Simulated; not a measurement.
# NaO3Ni2, PBE0: a self-consistent calculation at fixed positions

Program: an electronic-structure code (development build), plane waves with its own PAW datasets. The cell is a known structure type with other elements put in, at an estimated volume. It was generated, and needn't be a real material.

## Input

Lengths are in Å, energies in eV and positions fractional. Keys for the starting density, mixing and convergence are left out.

```yaml
crystal:
  lattice:
    - [3.011051, 0.0, 0.0]
    - [-1.505525, 2.607647, 0.0]
    - [0.0, 0.0, 7.686233]
  atoms:
    - { symbol: Na, position: [0.0, 0.0, 0.5] }
    - { symbol: O, position: [0.33333, 0.66667, 0.665] }
    - { symbol: O, position: [0.66667, 0.33333, 0.335] }
    - { symbol: O, position: [0.0, 0.0, 0.0] }
    - { symbol: Ni, position: [0.33333, 0.66667, 0.1647], spin: 2.0 }
    - { symbol: Ni, position: [0.66667, 0.33333, 0.8353], spin: -2.0 }
kpoints:
  mp_grid: { grid: [7, 7, 3], shift: [0, 0, 0] }
magnetization:
  spin_polarized: true
scf:
  occupations: { method: fermi_dirac }
hamiltonian:
  pseudopotentials: { kind: paw }
  xc: pbe0
basis:
  ecutwfc: 420
```

## Result

- Free energy: -14862.8726 eV per cell, -2477.1454 eV per atom (its zero depends on the PAW datasets)
- Energy extrapolated to zero smearing: -14862.8695 eV per cell
- Valence electrons: 63
- k-points at the start of the run: 20
- Spin: collinear
- Total spin moment of the cell: about 0.0 μB

Electrons near each atom are the smooth valence density's integral over a sphere (radii in Å: Na 1.40, O 0.95, Ni 1.38). The spheres may overlap, only waves up to 11 Å⁻¹ are summed, and the values aren't ionic charges. The spin moments are the program's own, from other spheres that don't overlap.

| Atom | Electrons | Spin moment, μB |
|---|---|---|
| Na 1 | 9.01 | 0.00 |
| O 2 | 5.60 | 0.30 |
| O 3 | 5.60 | -0.29 |
| O 4 | 5.70 | 0.00 |
| Ni 5 | 17.25 | 1.65 |
| Ni 6 | 17.25 | -1.65 |

Long-wave Fourier components of the smooth valence density, as its integral over the cell times exp(-iG·r), in electrons:

| h k l | d, Å | Re | Im |
|---|---|---|---|
| 0 0 1 | 7.686 | 8.77 | 0.00 |
| 0 0 2 | 3.843 | -6.60 | 0.00 |
| 1 0 0 | 2.608 | -6.26 | 0.00 |
| 0 1 0 | 2.608 | -6.17 | 0.00 |
| 1 -1 0 | 2.608 | -6.23 | 0.00 |
| 0 0 3 | 2.562 | -19.1 | 0.00 |
| 0 1 1 | 2.469 | 5.87 | 0.00 |
| 0 1 -1 | 2.469 | -18.9 | 0.00 |
| 1 0 1 | 2.469 | -18.7 | 0.00 |
| 1 0 -1 | 2.469 | 5.79 | 0.00 |
| 1 -1 1 | 2.469 | 5.82 | 0.00 |
| 1 -1 -1 | 2.469 | -18.8 | 0.00 |
| 0 1 2 | 2.158 | 37.6 | 0.00 |
| 0 1 -2 | 2.158 | -6.00 | 0.00 |

This state isn't known to be the ground state.
